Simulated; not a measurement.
# HoClN, a composed functional: a self-consistent calculation at fixed positions

Program: an electronic-structure code (development build), plane waves with its own PAW datasets. The system is an isolated atom, molecule or cluster in a periodic box.

## Input

Lengths are in Å, energies in eV and positions fractional. Keys for the starting density, mixing and convergence are left out.

```yaml
crystal:
  lattice:
    - [17.12359, 0.0, 0.0]
    - [0.0, 17.12359, 0.0]
    - [0.0, 0.0, 17.12359]
  atoms:
    - { symbol: Ho, position: [0.5, 0.5, 0.5], spin: 4 }
    - { symbol: Cl, position: [0.5, 0.5, 0.658475727] }
    - { symbol: "N", position: [0.5, 0.5, 0.36240589] }
kpoints:
  mp_grid: { grid: [1, 1, 1], shift: [0.0, 0.0, 0.0] }
magnetization:
  spin_polarized: true
scf:
  occupations: { method: gaussian, width: 0.0952 }
hamiltonian:
  pseudopotentials: { kind: paw }
  xc: { exchange: r2scan, correlation: pbe }
basis:
  ecutwfc: 500
```

## Result

- Free energy: -12796.0587 eV per cell, -4265.3529 eV per atom (its zero depends on the PAW datasets)
- Energy extrapolated to zero smearing: -12796.0587 eV per cell
- Valence electrons: 33
- k-points at the start of the run: 1 (the crystal's symmetry wasn't imposed)
- Spin: collinear
- Total spin moment of the cell: about 5.0 μB

Electrons near each atom are the smooth valence density's integral over a sphere (radii in Å: Ho 1.40, Cl 1.28, N 1.02). The spheres may overlap, only waves up to 11 Å⁻¹ are summed, and the values aren't ionic charges. The spin moments are the program's own, from other spheres that don't overlap.

| Atom | Electrons | Spin moment, μB |
|---|---|---|
| Ho 1 | 18.88 | 3.15 |
| Cl 2 | 6.23 | 0.00 |
| N 3 | 4.37 | 1.36 |

Long-wave Fourier components of the smooth valence density, as its integral over the cell times exp(-iG·r), in electrons:

| h k l | d, Å | Re | Im |
|---|---|---|---|
| 0 0 1 | 17.124 | -27.1 | 2.01 |
| 0 1 0 | 17.124 | -32.5 | 0.00 |
| 1 0 0 | 17.124 | -32.5 | 0.00 |
| 0 1 1 | 12.108 | 26.7 | -1.92 |
| 0 1 -1 | 12.108 | 26.7 | 1.92 |
| 1 0 1 | 12.108 | 26.7 | -1.92 |
| 1 0 -1 | 12.108 | 26.7 | 1.92 |
| 1 1 0 | 12.108 | 32.0 | 0.00 |
| 1 -1 0 | 12.108 | 32.0 | 0.00 |
| 1 1 1 | 9.886 | -26.4 | 1.84 |
| 1 1 -1 | 9.886 | -26.4 | -1.84 |
| 1 -1 1 | 9.886 | -26.4 | 1.84 |
| 1 -1 -1 | 9.886 | -26.4 | -1.84 |
| 0 0 2 | 8.562 | 15.0 | -1.20 |

This state isn't known to be the ground state.
